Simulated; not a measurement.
# La2Be2As2, PBE: a self-consistent calculation at fixed positions

Program: an electronic-structure code (development build), plane waves with its own PAW datasets. The cell is a known structure type with other elements put in, then strained and with its atoms displaced. It was generated, and needn't be a real material.

## Input

Lengths are in Å, energies in eV and positions fractional. Keys for the starting density, mixing and convergence are left out.

```yaml
crystal:
  lattice:
    - [4.031966, 0.04951, 0.018107]
    - [-1.973106, 3.480184, -0.021114]
    - [0.042415, -0.032621, 9.293309]
  atoms:
    - { symbol: La, position: [0.013716, 0.991179, 0.989528] }
    - { symbol: La, position: [0.974513, 0.991811, 0.493034] }
    - { symbol: Be, position: [0.351476, 0.691853, 0.752116] }
    - { symbol: Be, position: [0.664304, 0.271818, 0.262523] }
    - { symbol: As, position: [0.323477, 0.690051, 0.246107] }
    - { symbol: As, position: [0.673722, 0.360443, 0.748937] }
kpoints:
  mp_grid: { grid: [5, 5, 2], shift: [0.0, 0.5, 0.5] }
magnetization:
  spin_polarized: false
scf:
  occupations: { method: fermi_dirac }
  lower_state_search: "off"
hamiltonian:
  pseudopotentials: { kind: paw }
  xc: pbe
basis:
  ecutwfc: 420
```

## Result

- Free energy: -22402.5825 eV per cell, -3733.7637 eV per atom (its zero depends on the PAW datasets)
- Energy extrapolated to zero smearing: -22402.5451 eV per cell
- Valence electrons: 56
- k-points at the start of the run: 25
- Spin: not polarised

Electrons near each atom are the smooth valence density's integral over a sphere (radii in Å: La 1.40, Be 1.31, As 1.40). The spheres may overlap, only waves up to 11 Å⁻¹ are summed, and the values aren't ionic charges.

| Atom | Electrons |
|---|---|
| La 1 | 8.21 |
| La 2 | 8.21 |
| Be 3 | 1.88 |
| Be 4 | 1.98 |
| As 5 | 14.23 |
| As 6 | 14.20 |

Long-wave Fourier components of the smooth valence density, as its integral over the cell times exp(-iG·r), in electrons:

| h k l | d, Å | Re | Im |
|---|---|---|---|
| 0 0 1 | 9.293 | 0.12 | 0.22 |
| 0 0 2 | 4.646 | -13.6 | 1.01 |
| 1 0 0 | 3.532 | -0.96 | 0.33 |
| 0 1 0 | 3.504 | -1.55 | 2.30 |
| 1 -1 0 | 3.458 | -2.92 | -1.95 |
| 1 0 1 | 3.306 | -17.9 | -1.66 |
| 1 0 -1 | 3.297 | 17.8 | -1.41 |
| 0 1 -1 | 3.287 | -16.8 | 3.41 |
| 0 1 1 | 3.271 | 16.6 | -2.57 |
| 1 -1 1 | 3.253 | 16.6 | 2.46 |
| 1 -1 -1 | 3.229 | -16.8 | -4.04 |
| 0 0 3 | 3.098 | -0.48 | 0.26 |
| 1 0 2 | 2.818 | 15.9 | 1.29 |
| 0 1 -2 | 2.807 | 16.4 | -2.16 |

This state isn't known to be the ground state.
